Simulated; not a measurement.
# Tm4Hg4, PBE: a self-consistent calculation at fixed positions

Program: an electronic-structure code (development build), plane waves with its own PAW datasets. The cell is disordered. It was generated, and needn't be a real material.

## Input

Lengths are in Å, energies in eV and positions fractional. Keys for the starting density, mixing and convergence are left out.

```yaml
crystal:
  lattice:
    - [5.968439, 0.206532, -1.309069]
    - [-0.379794, 6.309925, 1.04498]
    - [4.048119, 1.298263, 5.025172]
  atoms:
    - { symbol: Tm, position: [0.361296, 0.197578, 0.410245] }
    - { symbol: Tm, position: [0.143631, 0.887359, 0.191479] }
    - { symbol: Tm, position: [0.014475, 0.629323, 0.748924] }
    - { symbol: Tm, position: [0.692942, 0.017543, 0.672936] }
    - { symbol: Hg, position: [0.957956, 0.148889, 0.903011] }
    - { symbol: Hg, position: [0.556201, 0.632831, 0.556861] }
    - { symbol: Hg, position: [0.943253, 0.431205, 0.246268] }
    - { symbol: Hg, position: [0.567498, 0.678351, 0.145458] }
  symmetry: { detect: false, time_reversal: true }
kpoints:
  mp_grid: { grid: [4, 3, 3], shift: [0.5, 0.5, 0.5] }
magnetization:
  spin_polarized: true
scf:
  occupations: { method: fermi_dirac }
  lower_state_search: "off"
hamiltonian:
  pseudopotentials: { kind: paw }
  xc: pbe
basis:
  ecutwfc: 420
```

## Result

- Free energy: -106900.9384 eV per cell, -13362.6173 eV per atom (its zero depends on the PAW datasets)
- Energy extrapolated to zero smearing: -106900.4598 eV per cell
- Valence electrons: 172
- k-points at the start of the run: 18
- Spin: collinear
- Total spin moment of the cell: about 5.0 μB

Electrons near each atom are the smooth valence density's integral over a sphere (radii in Å: Tm 1.40, Hg 1.40). The spheres may overlap, only waves up to 11 Å⁻¹ are summed, and the values aren't ionic charges. The spin moments are the program's own, from other spheres that don't overlap.

| Atom | Electrons | Spin moment, μB |
|---|---|---|
| Tm 1 | 20.86 | 1.25 |
| Tm 2 | 20.92 | 1.26 |
| Tm 3 | 20.89 | 1.29 |
| Tm 4 | 20.93 | 1.28 |
| Hg 5 | 18.71 | 0.00 |
| Hg 6 | 18.71 | 0.00 |
| Hg 7 | 18.66 | 0.00 |
| Hg 8 | 18.79 | 0.00 |

Long-wave Fourier components of the smooth valence density, as the integral over the cell of the density times exp(-iG·r), in electrons:

| h k l | d, Å | Re | Im |
|---|---|---|---|
| 0 1 0 | 6.003 | 3.35 | 13.9 |
| 0 0 1 | 5.537 | -10.3 | -6.52 |
| 1 0 0 | 5.351 | 13.3 | 9.29 |
| 1 0 1 | 5.338 | 7.17 | 10.2 |
| 0 1 1 | 5.025 | 2.79 | 16.7 |
| 1 -1 0 | 4.504 | 2.72 | 3.30 |
| 1 1 1 | 4.247 | -15.1 | -23.0 |
| 1 -1 1 | 3.774 | -33.9 | -1.24 |
| 1 1 0 | 3.626 | -7.18 | -13.4 |
| 0 1 -1 | 3.511 | 5.74 | -0.28 |
| 1 -1 -1 | 3.269 | 21.4 | 19.6 |
| 1 0 -1 | 3.162 | 54.8 | -6.55 |
| 1 1 2 | 3.161 | 2.63 | -30.6 |
| 1 0 2 | 3.155 | -18.5 | 14.6 |

This state isn't known to be the ground state. An open f shell has many self-consistent states, and a run often ends in a higher one.
